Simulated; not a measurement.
# Se8La6, r2SCAN: a self-consistent calculation at fixed positions

Program: an electronic-structure code (development build), plane waves with its own PAW datasets. The cell is strained, with displaced atoms. It was generated, and needn't be a real material.

## Input

Lengths are in Å, energies in eV and positions fractional. Keys for the starting density, mixing and convergence are left out.

```yaml
crystal:
  lattice:
    - [-4.38216, 4.608293, 4.630875]
    - [4.41636, -4.580978, 4.637761]
    - [4.375051, 4.57387, -4.60356]
  atoms:
    - { symbol: Se, position: [0.164341, 0.150354, 0.124975] }
    - { symbol: Se, position: [0.872326, 0.4985, 0.037934] }
    - { symbol: Se, position: [0.550054, 0.025731, 0.326458] }
    - { symbol: Se, position: [0.057554, 0.912684, 0.558308] }
    - { symbol: Se, position: [0.341938, 0.451551, 0.012083] }
    - { symbol: Se, position: [0.667764, 0.68843, 0.635522] }
    - { symbol: Se, position: [0.026138, 0.398005, 0.53401] }
    - { symbol: Se, position: [0.461663, 0.009013, 0.821202] }
    - { symbol: La, position: [0.264044, 0.565271, 0.381702] }
    - { symbol: La, position: [0.373434, 0.18804, 0.607832] }
    - { symbol: La, position: [0.793229, 0.914964, 0.160043] }
    - { symbol: La, position: [0.14785, 0.752758, 0.916763] }
    - { symbol: La, position: [0.653044, 0.378731, 0.23368] }
    - { symbol: La, position: [0.934317, 0.14022, 0.737484] }
kpoints:
  mp_grid: { grid: [3, 3, 3], shift: [0.5, 0.0, 0.5] }
magnetization:
  spin_polarized: false
scf:
  occupations: { method: fermi_dirac, width: 0.0176 }
  lower_state_search: "off"
hamiltonian:
  pseudopotentials: { kind: paw }
  xc: r2scan
basis:
  ecutwfc: 500
```

## Result

- Free energy: -81439.7889 eV per cell, -5817.1278 eV per atom (its zero depends on the PAW datasets)
- Energy extrapolated to zero smearing: -81439.7844 eV per cell
- Valence electrons: 194
- k-points at the start of the run: 14
- Spin: not polarised

Electrons near each atom are the smooth valence density's integral over a sphere (radii in Å: Se 1.40, La 1.40). The spheres may overlap, only waves up to 11 Å⁻¹ are summed, and the values aren't ionic charges.

| Atom | Electrons |
|---|---|
| Se 1 | 15.27 |
| Se 2 | 15.17 |
| Se 3 | 15.24 |
| Se 4 | 15.48 |
| Se 5 | 15.24 |
| Se 6 | 15.15 |
| Se 7 | 15.28 |
| Se 8 | 15.27 |
| La 9 | 8.27 |
| La 10 | 8.38 |
| La 11 | 8.16 |
| La 12 | 8.17 |
| La 13 | 8.23 |
| La 14 | 8.39 |

Long-wave Fourier components of the smooth valence density, as its integral over the cell times exp(-iG·r), in electrons:

| h k l | d, Å | Re | Im |
|---|---|---|---|
| 1 0 0 | 6.542 | 6.06 | -10.9 |
| 0 1 -1 | 6.504 | 1.00 | -15.9 |
| 0 1 0 | 6.403 | 6.43 | -11.2 |
| 1 -1 0 | 6.355 | 1.63 | -2.86 |
| 1 0 -1 | 6.354 | -9.44 | -10.8 |
| 0 0 1 | 6.345 | 0.34 | 1.40 |
| 1 1 -1 | 4.634 | -11.8 | 4.37 |
| 1 -1 1 | 4.591 | 5.40 | -4.75 |
| 1 -1 -1 | 4.396 | -3.36 | -9.46 |
| 1 1 0 | 3.760 | -29.0 | -6.50 |
| 0 2 -1 | 3.747 | 8.80 | 9.17 |
| 2 0 -1 | 3.742 | -14.9 | 12.3 |
| 1 0 1 | 3.736 | -4.81 | -4.87 |
| 2 -1 0 | 3.731 | 14.6 | -9.58 |

This state isn't known to be the ground state.
